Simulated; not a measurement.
# DyC3N3, a composed functional: a self-consistent calculation at fixed positions

Program: an electronic-structure code (development build), plane waves with its own PAW datasets. The system is an isolated atom, molecule or cluster in a periodic box.

## Input

Lengths are in Å, energies in eV and positions fractional. Keys for the starting density, mixing and convergence are left out.

```yaml
crystal:
  lattice:
    - [18.086964, 0.0, 0.0]
    - [0.0, 18.086964, 0.0]
    - [0.0, 0.0, 18.086964]
  atoms:
    - { symbol: Dy, position: [0.5, 0.5, 0.5], spin: 5 }
    - { symbol: C, position: [0.632756703, 0.5, 0.554538686] }
    - { symbol: "N", position: [0.692080332, 0.5, 0.57890983] }
    - { symbol: C, position: [0.433621648, 0.614970678, 0.554538686] }
    - { symbol: "N", position: [0.403959834, 0.666346447, 0.57890983] }
    - { symbol: C, position: [0.433621648, 0.385029322, 0.554538686] }
    - { symbol: "N", position: [0.403959834, 0.333653553, 0.57890983] }
kpoints:
  mp_grid: { grid: [1, 1, 1], shift: [0.0, 0.0, 0.0] }
magnetization:
  spin_polarized: true
scf:
  occupations: { method: fermi_dirac }
hamiltonian:
  pseudopotentials: { kind: paw }
  xc: { exchange: { b88: 0.57, rpw86: 0.43 }, correlation: pbe }
basis:
  ecutwfc: 420
```

## Result

- Free energy: -12565.3154 eV per cell, -1795.0451 eV per atom (its zero depends on the PAW datasets)
- Energy extrapolated to zero smearing: -12565.1851 eV per cell
- Valence electrons: 47
- k-points at the start of the run: 1 (the crystal's symmetry wasn't imposed)
- Spin: collinear
- Total spin moment of the cell: about 4.8 μB

Electrons near each atom are the smooth valence density's integral over a sphere (radii in Å: Dy 1.40, C 1.06, N 1.02). The spheres may overlap, only waves up to 11 Å⁻¹ are summed, and the values aren't ionic charges. The spin moments are the program's own, from other spheres that don't overlap.

| Atom | Electrons | Spin moment, μB |
|---|---|---|
| Dy 1 | 17.53 | 4.65 |
| C 2 | 4.57 | 0.00 |
| N 3 | 5.20 | 0.01 |
| C 4 | 4.57 | 0.00 |
| N 5 | 5.20 | 0.01 |
| C 6 | 4.57 | 0.00 |
| N 7 | 5.20 | 0.01 |

Long-wave Fourier components of the smooth valence density, as its integral over the cell times exp(-iG·r), in electrons:

| h k l | d, Å | Re | Im |
|---|---|---|---|
| 0 0 1 | 18.087 | -43.8 | 11.6 |
| 0 1 0 | 18.087 | -39.1 | 0.00 |
| 1 0 0 | 18.087 | -39.1 | -1.33 |
| 0 1 1 | 12.789 | 36.8 | -8.32 |
| 0 1 -1 | 12.789 | 36.8 | 8.31 |
| 1 0 1 | 12.789 | 37.3 | -7.15 |
| 1 0 -1 | 12.789 | 36.2 | 9.48 |
| 1 1 0 | 12.789 | 32.5 | -2.41 |
| 1 -1 0 | 12.789 | 32.5 | -2.41 |
| 1 1 1 | 10.443 | -29.8 | 7.73 |
| 1 1 -1 | 10.443 | -32.0 | -3.49 |
| 1 -1 1 | 10.443 | -29.8 | 7.73 |
| 1 -1 -1 | 10.443 | -32.0 | -3.49 |
| 0 0 2 | 9.043 | 35.1 | -20.0 |

This state isn't known to be the ground state.
